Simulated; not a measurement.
# Cl12Al4, a composed functional: a self-consistent calculation at fixed positions

Program: an electronic-structure code (development build), plane waves with its own PAW datasets. The cell is a known structure type with other elements put in, at an estimated volume. It was generated, and needn't be a real material.

## Input

Lengths are in Å, energies in eV and positions fractional. Keys for the starting density, mixing and convergence are left out.

```yaml
crystal:
  lattice:
    - [8.178168, 0.0, 0.0]
    - [0.0, 5.174987, 0.0]
    - [-3.144557, 0.0, 9.649283]
  atoms:
    - { symbol: Cl, position: [0.32736, 0.74946, 0.95383] }
    - { symbol: Cl, position: [0.67264, 0.24946, 0.54617] }
    - { symbol: Cl, position: [0.67264, 0.25054, 0.04617] }
    - { symbol: Cl, position: [0.32736, 0.75054, 0.45383] }
    - { symbol: Cl, position: [0.00076, 0.23115, 0.88335] }
    - { symbol: Cl, position: [0.99924, 0.73115, 0.61665] }
    - { symbol: Cl, position: [0.99924, 0.76885, 0.11665] }
    - { symbol: Cl, position: [0.00076, 0.26885, 0.38335] }
    - { symbol: Al, position: [0.1947, 0.9981, 0.0485] }
    - { symbol: Al, position: [0.8053, 0.4981, 0.4515] }
    - { symbol: Al, position: [0.8053, 0.0019, 0.9515] }
    - { symbol: Al, position: [0.1947, 0.5019, 0.5485] }
    - { symbol: Cl, position: [0.32952, 0.24475, 0.2094] }
    - { symbol: Cl, position: [0.67048, 0.74475, 0.2906] }
    - { symbol: Cl, position: [0.67048, 0.75525, 0.7906] }
    - { symbol: Cl, position: [0.32952, 0.25525, 0.7094] }
kpoints:
  mp_grid: { grid: [3, 4, 2], shift: [0.0, 0.5, 0.5] }
magnetization:
  spin_polarized: false
scf:
  occupations: { method: fermi_dirac }
  lower_state_search: "off"
hamiltonian:
  pseudopotentials: { kind: paw }
  xc: { exchange: r2scan, correlation: pbesol }
basis:
  ecutwfc: 500
```

## Result

- Free energy: -15236.5058 eV per cell, -952.2816 eV per atom (its zero depends on the PAW datasets)
- Energy extrapolated to zero smearing: -15236.5058 eV per cell
- Valence electrons: 96
- k-points at the start of the run: 6
- Spin: not polarised

Electrons near each atom are the smooth valence density's integral over a sphere (radii in Å: Cl 1.28, Al 1.40). The spheres may overlap, only waves up to 11 Å⁻¹ are summed, and the values aren't ionic charges.

| Atom | Electrons |
|---|---|
| Cl 1 | 6.30 |
| Cl 2 | 6.30 |
| Cl 3 | 6.30 |
| Cl 4 | 6.30 |
| Cl 5 | 6.32 |
| Cl 6 | 6.32 |
| Cl 7 | 6.32 |
| Cl 8 | 6.32 |
| Al 9 | 2.65 |
| Al 10 | 2.65 |
| Al 11 | 2.65 |
| Al 12 | 2.65 |
| Cl 13 | 6.30 |
| Cl 14 | 6.30 |
| Cl 15 | 6.30 |
| Cl 16 | 6.30 |

Long-wave Fourier components of the smooth valence density, as its integral over the cell times exp(-iG·r), in electrons:

| h k l | d, Å | Re | Im |
|---|---|---|---|
| 1 0 0 | 7.776 | 3.89 | 0.00 |
| 0 0 2 | 4.825 | 6.00 | 0.00 |
| 1 0 -2 | 4.824 | 6.05 | 0.00 |
| 0 1 1 | 4.561 | 6.67 | 0.00 |
| 0 1 -1 | 4.561 | 6.67 | 0.00 |
| 1 1 0 | 4.308 | 0.10 | 0.00 |
| 1 -1 0 | 4.308 | -0.10 | 0.00 |
| 1 1 -1 | 4.212 | 4.81 | 0.00 |
| 1 -1 -1 | 4.212 | 4.81 | 0.00 |
| 2 0 0 | 3.888 | -5.25 | 0.00 |
| 1 1 1 | 3.704 | 1.09 | 0.00 |
| 1 -1 1 | 3.704 | 1.09 | 0.00 |
| 1 0 2 | 3.627 | 2.46 | 0.00 |
| 2 0 -2 | 3.625 | 1.49 | 0.00 |

This state isn't known to be the ground state.
